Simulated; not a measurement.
# SnAgEr, PBE with spin-orbit coupling: a self-consistent calculation at fixed positions

Program: an electronic-structure code (development build), plane waves with its own PAW datasets. The cell is a known structure type with other elements put in, at an estimated volume. It was generated, and needn't be a real material.

## Input

Lengths are in Å, energies in eV and positions fractional. Keys for the starting density, mixing and convergence are left out.

```yaml
crystal:
  lattice:
    - [0.0, 3.292562, 3.292562]
    - [3.292562, 0.0, 3.292562]
    - [3.292562, 3.292562, 0.0]
  atoms:
    - { symbol: Sn, position: [0.0, 0.0, 0.0] }
    - { symbol: Ag, position: [0.75, 0.75, 0.75] }
    - { symbol: Er, position: [0.5, 0.5, 0.5], spin: 3, spin_axis: [0.81523, -0.35659, 0.45633] }
kpoints:
  mp_grid: { grid: [5, 5, 5], shift: [0.0, 0.0, 0.0] }
magnetization:
  noncollinear: true
  spin_orbit: true
scf:
  occupations: { method: cold, width: 0.2214 }
hamiltonian:
  pseudopotentials: { kind: paw_fr }
  xc: pbe
basis:
  ecutwfc: 420
```

## Result

- Free energy: -25721.9900 eV per cell, -8573.9967 eV per atom (its zero depends on the PAW datasets)
- Energy extrapolated to zero smearing: -25721.9749 eV per cell
- Valence electrons: 55
- k-points at the start of the run: 125
- Spin: spinor wavefunctions
- Total spin moment of the cell: about (1.4, -1.3, 1.3) μB

Electrons near each atom are the smooth valence density's integral over a sphere (radii in Å: Sn 1.40, Ag 1.40, Er 1.40). The spheres may overlap, only waves up to 11 Å⁻¹ are summed, and the values aren't ionic charges. The spin moments are the program's own, under a smooth weight round each atom that overlaps its neighbours', so an atom can show some of a neighbour's spin and they needn't add up to the total.

| Atom | Electrons | Spin moment (x, y, z), μB |
|---|---|---|
| Sn 1 | 12.38 | 0.00, 0.00, 0.00 |
| Ag 2 | 18.32 | 0.00, 0.00, 0.00 |
| Er 3 | 19.96 | 1.29, -1.26, 1.25 |

Long-wave Fourier components of the smooth valence density, as the integral over the cell of the density times exp(-iG·r), in electrons:

| h k l | d, Å | Re | Im |
|---|---|---|---|
| 0 0 1 | 3.802 | -6.71 | 14.6 |
| 0 1 0 | 3.802 | -6.71 | 14.6 |
| 1 0 0 | 3.802 | -6.71 | 14.6 |
| 1 1 1 | 3.802 | -6.71 | -14.6 |
| 0 1 1 | 3.293 | 10.7 | 0.00 |
| 1 0 1 | 3.293 | 10.7 | 0.00 |
| 1 1 0 | 3.293 | 10.7 | 0.00 |
| 0 1 -1 | 2.328 | 28.2 | 0.00 |
| 1 0 -1 | 2.328 | 28.2 | 0.00 |
| 1 1 2 | 2.328 | 28.2 | 0.00 |
| 1 2 1 | 2.328 | 28.2 | 0.00 |
| 1 -1 0 | 2.328 | 28.2 | 0.00 |
| 2 1 1 | 2.328 | 28.2 | 0.00 |
| 0 1 2 | 1.986 | -5.02 | -8.14 |

This state isn't known to be the ground state. An open f shell has many self-consistent states, and a run often ends in a higher one.
